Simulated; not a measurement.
# Tl2La2Cs2S6, a composed functional: a self-consistent calculation at fixed positions

Program: an electronic-structure code (development build), plane waves with its own PAW datasets. The cell is a known structure type with other elements put in, then strained and with its atoms displaced. It was generated, and needn't be a real material.

## Input

Lengths are in Å, energies in eV and positions fractional. Keys for the starting density, mixing and convergence are left out.

```yaml
crystal:
  lattice:
    - [4.439268, -0.003927, 0.003431]
    - [2.226652, -7.947621, 0.035671]
    - [-0.008894, 0.049245, -11.507191]
  atoms:
    - { symbol: Tl, position: [0.453889, 0.088263, 0.737457] }
    - { symbol: Tl, position: [0.585419, 0.868314, 0.245558] }
    - { symbol: La, position: [0.001851, 0.948145, 0.00868] }
    - { symbol: La, position: [0.044581, 0.025696, 0.497939] }
    - { symbol: Cs, position: [0.765569, 0.556261, 0.757333] }
    - { symbol: Cs, position: [0.254151, 0.476794, 0.232888] }
    - { symbol: S, position: [0.323677, 0.274181, 0.966633] }
    - { symbol: S, position: [0.636723, 0.738503, 0.442982] }
    - { symbol: S, position: [0.627359, 0.753283, 0.055582] }
    - { symbol: S, position: [0.423872, 0.246439, 0.586333] }
    - { symbol: S, position: [0.045204, 0.862236, 0.748336] }
    - { symbol: S, position: [0.940302, 0.13083, 0.254072] }
kpoints:
  mp_grid: { grid: [4, 3, 2], shift: [0.5, 0.0, 0.0] }
magnetization:
  spin_polarized: false
scf:
  occupations: { method: fermi_dirac }
  lower_state_search: "off"
hamiltonian:
  pseudopotentials: { kind: paw }
  xc: { exchange: { b88: 0.77, rpbe: 0.23 }, correlation: pbe }
basis:
  ecutwfc: 420
```

## Result

- Free energy: -52329.1595 eV per cell, -4360.7633 eV per atom (its zero depends on the PAW datasets)
- Energy extrapolated to zero smearing: -52329.0580 eV per cell
- Valence electrons: 102
- k-points at the start of the run: 12
- Spin: not polarised

Electrons near each atom are the smooth valence density's integral over a sphere (radii in Å: Tl 1.40, La 1.40, Cs 1.40, S 1.32). The spheres may overlap, only waves up to 11 Å⁻¹ are summed, and the values aren't ionic charges.

| Atom | Electrons |
|---|---|
| Tl 1 | 11.51 |
| Tl 2 | 11.45 |
| La 3 | 8.13 |
| La 4 | 8.09 |
| Cs 5 | 6.71 |
| Cs 6 | 6.70 |
| S 7 | 5.09 |
| S 8 | 5.23 |
| S 9 | 5.49 |
| S 10 | 5.54 |
| S 11 | 5.25 |
| S 12 | 5.20 |

Long-wave Fourier components of the smooth valence density, as its integral over the cell times exp(-iG·r), in electrons:

| h k l | d, Å | Re | Im |
|---|---|---|---|
| 0 0 1 | 11.507 | 1.21 | -0.47 |
| 0 1 0 | 7.945 | 27.4 | 5.50 |
| 0 1 -1 | 6.564 | -12.7 | 2.55 |
| 0 1 1 | 6.512 | 7.82 | 5.41 |
| 0 0 2 | 5.753 | -13.5 | -5.66 |
| 0 1 -2 | 4.679 | 4.51 | 0.37 |
| 0 1 2 | 4.641 | -0.31 | -3.70 |
| 1 1 0 | 4.277 | -13.2 | 0.22 |
| 1 0 0 | 4.274 | -7.48 | 1.11 |
| 1 1 -1 | 4.014 | 2.56 | 5.59 |
| 1 0 1 | 4.007 | 5.48 | -1.27 |
| 1 0 -1 | 4.005 | -2.26 | 0.46 |
| 1 1 1 | 4.005 | -5.06 | 1.87 |
| 0 2 0 | 3.973 | 5.22 | 1.48 |

This state isn't known to be the ground state.
